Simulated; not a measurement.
# Fe4Nb4O16, a composed functional +U: a self-consistent calculation at fixed positions

Program: an electronic-structure code (development build), plane waves with its own PAW datasets. The cell is strained, with displaced atoms. It was generated, and needn't be a real material.

## Input

Lengths are in Å, energies in eV and positions fractional. Keys for the starting density, mixing and convergence are left out.

```yaml
crystal:
  lattice:
    - [5.410161, 0.021147, -0.087726]
    - [-0.063003, 5.934396, 4.58238]
    - [-0.110507, -5.758377, 4.369491]
  atoms:
    - { symbol: Fe, position: [0.229443, 0.086919, 0.420352] }
    - { symbol: Fe, position: [0.235348, 0.570363, 0.895612] }
    - { symbol: Fe, position: [0.743531, 0.424473, 0.072667] }
    - { symbol: Fe, position: [0.727315, 0.916512, 0.559099] }
    - { symbol: Nb, position: [0.231449, 0.618807, 0.419153] }
    - { symbol: Nb, position: [0.262251, 0.092228, 0.925399] }
    - { symbol: Nb, position: [0.742957, 0.933669, 0.101756] }
    - { symbol: Nb, position: [0.756387, 0.418927, 0.617389] }
    - { symbol: O, position: [0.892815, 0.451506, 0.321366] }
    - { symbol: O, position: [0.900574, 0.947795, 0.824352] }
    - { symbol: O, position: [0.565265, 0.178203, 0.058658] }
    - { symbol: O, position: [0.580135, 0.665544, 0.534989] }
    - { symbol: O, position: [0.065753, 0.054225, 0.168747] }
    - { symbol: O, position: [0.083045, 0.545152, 0.674892] }
    - { symbol: O, position: [0.411916, 0.35519, 0.459693] }
    - { symbol: O, position: [0.415441, 0.833791, 0.946252] }
    - { symbol: O, position: [0.407188, 0.567877, 0.183822] }
    - { symbol: O, position: [0.408835, 0.06342, 0.68671] }
    - { symbol: O, position: [0.052658, 0.819923, 0.459496] }
    - { symbol: O, position: [0.0757, 0.307363, 0.944572] }
    - { symbol: O, position: [0.592877, 0.961859, 0.330761] }
    - { symbol: O, position: [0.579116, 0.447118, 0.826563] }
    - { symbol: O, position: [0.920287, 0.685394, 0.046646] }
    - { symbol: O, position: [0.93324, 0.168859, 0.547367] }
kpoints:
  mp_grid: { grid: [4, 3, 3], shift: [0.0, 0.0, 0.5] }
magnetization:
  spin_polarized: false
scf:
  occupations: { method: fermi_dirac, width: 0.014 }
  lower_state_search: "off"
hamiltonian:
  pseudopotentials: { kind: paw }
  xc: { exchange: rpbe, correlation: lyp }
  hubbard:
    projectors: all-electron-ortho-atomic
    sites:
      - { species: Fe, l: d, u_eff: 3.5 }
      - { species: Nb, l: d, u_eff: 1.89 }
basis:
  ecutwfc: 420
```

## Result

- Free energy: -45278.0813 eV per cell, -1886.5867 eV per atom (its zero depends on the PAW datasets)
- Energy extrapolated to zero smearing: -45278.0739 eV per cell
- Valence electrons: 212
- k-points at the start of the run: 19
- Spin: not polarised

Electrons near each atom are the smooth valence density's integral over a sphere (radii in Å: Fe 1.40, Nb 1.40, O 0.95). The spheres may overlap, only waves up to 11 Å⁻¹ are summed, and the values aren't ionic charges.

| Atom | Electrons |
|---|---|
| Fe 1 | 15.65 |
| Fe 2 | 15.93 |
| Fe 3 | 15.68 |
| Fe 4 | 15.87 |
| Nb 5 | 11.90 |
| Nb 6 | 11.94 |
| Nb 7 | 11.78 |
| Nb 8 | 11.73 |
| O 9 | 5.62 |
| O 10 | 5.61 |
| O 11 | 5.78 |
| O 12 | 5.67 |
| O 13 | 5.78 |
| O 14 | 5.83 |
| O 15 | 5.60 |
| O 16 | 5.68 |
| O 17 | 5.66 |
| O 18 | 5.72 |
| O 19 | 5.82 |
| O 20 | 5.70 |
| O 21 | 5.81 |
| O 22 | 5.82 |
| O 23 | 5.62 |
| O 24 | 5.66 |

Eigenvalues of the Hubbard occupation matrices (for one spin):

- Fe 1 3d: 0.18 0.22 0.83 0.98 0.99
- Fe 2 3d: 0.18 0.24 0.78 0.98 0.99
- Fe 3 3d: 0.20 0.25 0.76 0.98 0.99
- Fe 4 3d: 0.22 0.28 0.69 0.98 0.99
- Nb 5 4d: 0.23 0.28 0.30 0.34 0.35
- Nb 6 4d: 0.24 0.27 0.29 0.35 0.35
- Nb 7 4d: 0.25 0.26 0.29 0.34 0.36
- Nb 8 4d: 0.24 0.27 0.29 0.33 0.35

Long-wave Fourier components of the smooth valence density, as its integral over the cell times exp(-iG·r), in electrons:

| h k l | d, Å | Re | Im |
|---|---|---|---|
| 0 1 0 | 7.236 | 0.54 | -0.43 |
| 0 0 1 | 6.975 | -1.07 | 1.54 |
| 0 1 -1 | 5.843 | -12.6 | 1.23 |
| 1 0 0 | 5.407 | 1.45 | 1.11 |
| 0 1 1 | 4.472 | -13.6 | -11.4 |
| 1 -1 0 | 4.381 | 0.20 | 0.62 |
| 1 0 -1 | 4.344 | -5.23 | 0.77 |
| 1 1 0 | 4.284 | -1.75 | 0.64 |
| 1 0 1 | 4.206 | 2.23 | -0.14 |
| 1 1 -1 | 3.987 | 11.3 | 1.22 |
| 1 -1 1 | 3.951 | -13.4 | -7.85 |
| 0 2 -1 | 3.622 | 4.62 | -0.54 |
| 0 2 0 | 3.618 | 48.7 | -4.00 |
| 0 1 -2 | 3.522 | 8.89 | 1.64 |

This state isn't known to be the ground state.
